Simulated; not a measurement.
# V4N2, r2SCAN: a self-consistent calculation at fixed positions

Program: an electronic-structure code (development build), plane waves with its own PAW datasets. The cell is a known structure type with other elements put in, at an estimated volume. It was generated, and needn't be a real material.

## Input

Lengths are in Å, energies in eV and positions fractional. Keys for the starting density, mixing and convergence are left out.

```yaml
crystal:
  lattice:
    - [0.0, 3.465719, 3.465719]
    - [3.465719, 0.0, 3.465719]
    - [3.465719, 3.465719, 0.0]
  atoms:
    - { symbol: V, position: [0.625, 0.625, 0.625] }
    - { symbol: V, position: [0.125, 0.625, 0.625] }
    - { symbol: V, position: [0.625, 0.625, 0.125] }
    - { symbol: V, position: [0.625, 0.125, 0.625] }
    - { symbol: "N", position: [0.0, 0.0, 0.0] }
    - { symbol: "N", position: [0.25, 0.25, 0.25] }
kpoints:
  mp_grid: { grid: [5, 5, 5], shift: [0.0, 0.0, 0.0] }
magnetization:
  spin_polarized: false
scf:
  occupations: { method: cold, width: 0.0497 }
  lower_state_search: "off"
hamiltonian:
  pseudopotentials: { kind: paw }
  xc: r2scan
basis:
  ecutwfc: 500
```

## Result

- Free energy: -12428.2261 eV per cell, -2071.3710 eV per atom (its zero depends on the PAW datasets)
- Energy extrapolated to zero smearing: -12428.2239 eV per cell
- Valence electrons: 62
- k-points at the start of the run: 10
- Spin: not polarised

Electrons near each atom are the smooth valence density's integral over a sphere (radii in Å: V 1.40, N 1.02). The spheres may overlap, only waves up to 11 Å⁻¹ are summed, and the values aren't ionic charges.

| Atom | Electrons |
|---|---|
| V 1 | 12.41 |
| V 2 | 12.41 |
| V 3 | 12.41 |
| V 4 | 12.41 |
| N 5 | 4.33 |
| N 6 | 4.33 |

Long-wave Fourier components of the smooth valence density, as the integral over the cell of the density times exp(-iG·r), in electrons:

| h k l | d, Å | Re | Im |
|---|---|---|---|
| 0 0 1 | 4.002 | -10.0 | 10.0 |
| 0 1 0 | 4.002 | -10.0 | 10.0 |
| 1 0 0 | 4.002 | -10.0 | 10.0 |
| 1 1 1 | 4.002 | -10.0 | -10.0 |
| 0 1 -1 | 2.451 | 5.82 | 0.00 |
| 1 0 -1 | 2.451 | 5.82 | 0.00 |
| 1 1 2 | 2.451 | 5.82 | 0.00 |
| 1 2 1 | 2.451 | 5.82 | 0.00 |
| 1 -1 0 | 2.451 | 5.82 | 0.00 |
| 2 1 1 | 2.451 | 5.82 | 0.00 |
| 0 1 2 | 2.090 | 10.4 | 10.4 |
| 0 2 1 | 2.090 | 10.4 | 10.4 |
| 1 0 2 | 2.090 | 10.4 | 10.4 |
| 1 1 -1 | 2.090 | 10.4 | -10.4 |

This state isn't known to be the ground state.
